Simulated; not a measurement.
# KBrO3, PBEsol: a self-consistent calculation at fixed positions

Program: an electronic-structure code (development build), plane waves with its own PAW datasets. The cell is strained, with displaced atoms. It was generated, and needn't be a real material.

## Input

Lengths are in Å, energies in eV and positions fractional. Keys for the starting density, mixing and convergence are left out.

```yaml
crystal:
  lattice:
    - [4.464738, 0.070293, -0.055107]
    - [0.381568, 4.407623, -0.116358]
    - [0.261163, 0.17972, 4.377792]
  atoms:
    - { symbol: K, position: [0.966139, 0.001042, 0.968202] }
    - { symbol: Br, position: [0.50721, 0.507728, 0.513831] }
    - { symbol: O, position: [0.575385, 0.589858, 0.134511] }
    - { symbol: O, position: [0.128442, 0.604516, 0.604175] }
    - { symbol: O, position: [0.564523, 0.138988, 0.578274] }
kpoints:
  mp_grid: { grid: [4, 4, 4], shift: [0.0, 0.5, 0.0] }
magnetization:
  spin_polarized: false
scf:
  occupations: { method: fermi_dirac }
  lower_state_search: "off"
hamiltonian:
  pseudopotentials: { kind: paw }
  xc: pbesol
basis:
  ecutwfc: 420
```

## Result

- Free energy: -5930.4512 eV per cell, -1186.0902 eV per atom (its zero depends on the PAW datasets)
- Energy extrapolated to zero smearing: -5930.4512 eV per cell
- Valence electrons: 34
- k-points at the start of the run: 32
- Spin: not polarised

Electrons near each atom are the smooth valence density's integral over a sphere (radii in Å: K 1.40, Br 1.40, O 0.95). The spheres may overlap, only waves up to 11 Å⁻¹ are summed, and the values aren't ionic charges.

| Atom | Electrons |
|---|---|
| K 1 | 7.87 |
| Br 2 | 7.87 |
| O 3 | 5.64 |
| O 4 | 5.64 |
| O 5 | 5.72 |

Long-wave Fourier components of the smooth valence density, as the integral over the cell of the density times exp(-iG·r), in electrons:

| h k l | d, Å | Re | Im |
|---|---|---|---|
| 1 0 0 | 4.438 | -3.63 | 2.29 |
| 0 1 0 | 4.402 | -2.85 | 2.23 |
| 0 0 1 | 4.384 | -3.02 | 3.46 |
| 1 1 0 | 3.297 | 8.81 | 5.94 |
| 1 0 1 | 3.193 | 8.87 | 7.18 |
| 0 1 1 | 3.130 | 7.33 | 5.12 |
| 0 1 -1 | 3.083 | 3.57 | -0.54 |
| 1 0 -1 | 3.049 | 3.44 | -0.40 |
| 1 -1 0 | 2.978 | 3.35 | 0.15 |
| 1 1 1 | 2.694 | -1.90 | -9.10 |
| 1 1 -1 | 2.579 | 12.0 | -6.37 |
| 1 -1 1 | 2.487 | 11.4 | -3.59 |
| 1 -1 -1 | 2.440 | 10.2 | 7.85 |
| 2 0 0 | 2.219 | 8.46 | -7.41 |

This state isn't known to be the ground state.
